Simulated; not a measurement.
# RbHgF3, PBE: a self-consistent calculation at fixed positions

Program: an electronic-structure code (development build), plane waves with its own PAW datasets. The cell matches entry 1527534 of the Crystallography Open Database, at 1.012 times its volume per atom.

## Input

Lengths are in Å, energies in eV and positions fractional. Keys for the starting density, mixing and convergence are left out.

```yaml
crystal:
  lattice:
    - [4.48842, 0.0, 0.0]
    - [0.0, 4.48842, 0.0]
    - [0.0, 0.0, 4.48842]
  atoms:
    - { symbol: Rb, position: [0.0, 0.0, 0.0] }
    - { symbol: Hg, position: [0.5, 0.5, 0.5] }
    - { symbol: F, position: [0.0, 0.5, 0.5] }
    - { symbol: F, position: [0.5, 0.0, 0.5] }
    - { symbol: F, position: [0.5, 0.5, 0.0] }
kpoints:
  mp_grid: { grid: [4, 4, 4], shift: [0.5, 0.5, 0.5] }
magnetization:
  spin_polarized: false
scf:
  occupations: { method: fermi_dirac }
  lower_state_search: "off"
hamiltonian:
  pseudopotentials: { kind: paw }
  xc: pbe
basis:
  ecutwfc: 420
```

## Result

- Free energy: -19507.2468 eV per cell, -3901.4494 eV per atom (its zero depends on the PAW datasets)
- Energy extrapolated to zero smearing: -19507.2467 eV per cell
- Valence electrons: 50
- k-points at the start of the run: 4
- Spin: not polarised

Electrons near each atom are the smooth valence density's integral over a sphere (radii in Å: Rb 1.40, Hg 1.40, F 0.96). The spheres may overlap, only waves up to 11 Å⁻¹ are summed, and the values aren't ionic charges.

| Atom | Electrons |
|---|---|
| Rb 1 | 7.44 |
| Hg 2 | 18.50 |
| F 3 | 6.68 |
| F 4 | 6.68 |
| F 5 | 6.68 |

Long-wave Fourier components of the smooth valence density, as its integral over the cell times exp(-iG·r), in electrons:

| h k l | d, Å | Re | Im |
|---|---|---|---|
| 0 0 1 | 4.488 | -16.1 | 0.00 |
| 0 1 0 | 4.488 | -16.1 | 0.00 |
| 1 0 0 | 4.488 | -16.1 | 0.00 |
| 0 1 1 | 3.174 | 11.8 | 0.00 |
| 0 1 -1 | 3.174 | 11.8 | 0.00 |
| 1 0 1 | 3.174 | 11.8 | 0.00 |
| 1 0 -1 | 3.174 | 11.8 | 0.00 |
| 1 1 0 | 3.174 | 11.8 | 0.00 |
| 1 -1 0 | 3.174 | 11.8 | 0.00 |
| 1 1 1 | 2.591 | 7.47 | 0.00 |
| 1 1 -1 | 2.591 | 7.47 | 0.00 |
| 1 -1 1 | 2.591 | 7.47 | 0.00 |
| 1 -1 -1 | 2.591 | 7.47 | 0.00 |
| 0 0 2 | 2.244 | 25.2 | 0.00 |

This state isn't known to be the ground state.
